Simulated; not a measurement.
# CoNiAg4O4, PBE: a self-consistent calculation at fixed positions

Program: an electronic-structure code (development build), plane waves with its own PAW datasets. The cell is a crystal's, with a point defect. It was generated, and needn't be a real material.

## Input

Lengths are in Å, energies in eV and positions fractional. Keys for the starting density, mixing and convergence are left out.

```yaml
crystal:
  lattice:
    - [4.361567, 2.576382, -0.042952]
    - [-1.484295, 2.629106, -0.05499]
    - [1.470372, 0.694099, 8.355883]
  atoms:
    - { symbol: Co, position: [0.011643, 0.040033, 0.999256] }
    - { symbol: Ni, position: [0.516682, 0.458285, 0.998702] }
    - { symbol: Ag, position: [0.263556, 0.493211, 0.646706] }
    - { symbol: Ag, position: [0.775302, 0.029865, 0.636604] }
    - { symbol: Ag, position: [0.251213, 0.036968, 0.374228] }
    - { symbol: Ag, position: [0.710918, 0.501507, 0.373326] }
    - { symbol: O, position: [0.145266, 0.468158, 0.099645] }
    - { symbol: O, position: [0.609368, 0.963974, 0.127137] }
    - { symbol: O, position: [0.378998, 0.954083, 0.858614] }
    - { symbol: O, position: [0.866529, 0.463136, 0.887743] }
kpoints:
  mp_grid: { grid: [4, 6, 2], shift: [0.5, 0.5, 0.5] }
magnetization:
  spin_polarized: false
scf:
  occupations: { method: fermi_dirac }
  lower_state_search: "off"
hamiltonian:
  pseudopotentials: { kind: paw }
  xc: pbe
basis:
  ecutwfc: 420
```

## Result

- Free energy: -43591.8551 eV per cell, -4359.1855 eV per atom (its zero depends on the PAW datasets)
- Energy extrapolated to zero smearing: -43591.7942 eV per cell
- Valence electrons: 135
- k-points at the start of the run: 24
- Spin: not polarised

Electrons near each atom are the smooth valence density's integral over a sphere (radii in Å: Co 1.39, Ni 1.38, Ag 1.40, O 0.95). The spheres may overlap, only waves up to 11 Å⁻¹ are summed, and the values aren't ionic charges.

| Atom | Electrons |
|---|---|
| Co 1 | 17.55 |
| Ni 2 | 18.29 |
| Ag 3 | 18.01 |
| Ag 4 | 17.98 |
| Ag 5 | 18.00 |
| Ag 6 | 17.99 |
| O 7 | 5.65 |
| O 8 | 5.54 |
| O 9 | 5.53 |
| O 10 | 5.64 |

Long-wave Fourier components of the smooth valence density, as its integral over the cell times exp(-iG·r), in electrons:

| h k l | d, Å | Re | Im |
|---|---|---|---|
| 0 0 1 | 8.365 | 2.50 | 3.21 |
| 1 0 0 | 4.980 | -5.01 | -0.62 |
| 1 0 1 | 4.670 | 1.72 | 3.88 |
| 0 0 2 | 4.183 | 24.1 | 1.16 |
| 1 0 -1 | 3.972 | 0.27 | -3.78 |
| 1 0 2 | 3.537 | 1.13 | -1.90 |
| 0 1 0 | 3.017 | -1.59 | -12.0 |
| 1 0 -2 | 2.949 | 1.37 | 5.46 |
| 0 1 -1 | 2.871 | -2.45 | -2.29 |
| 0 1 1 | 2.806 | -2.12 | -3.18 |
| 0 0 3 | 2.788 | 52.9 | -6.50 |
| 1 0 3 | 2.648 | -4.54 | 2.48 |
| 1 1 0 | 2.611 | 17.1 | -4.34 |
| 1 -1 0 | 2.551 | 18.3 | 0.75 |

This state isn't known to be the ground state.
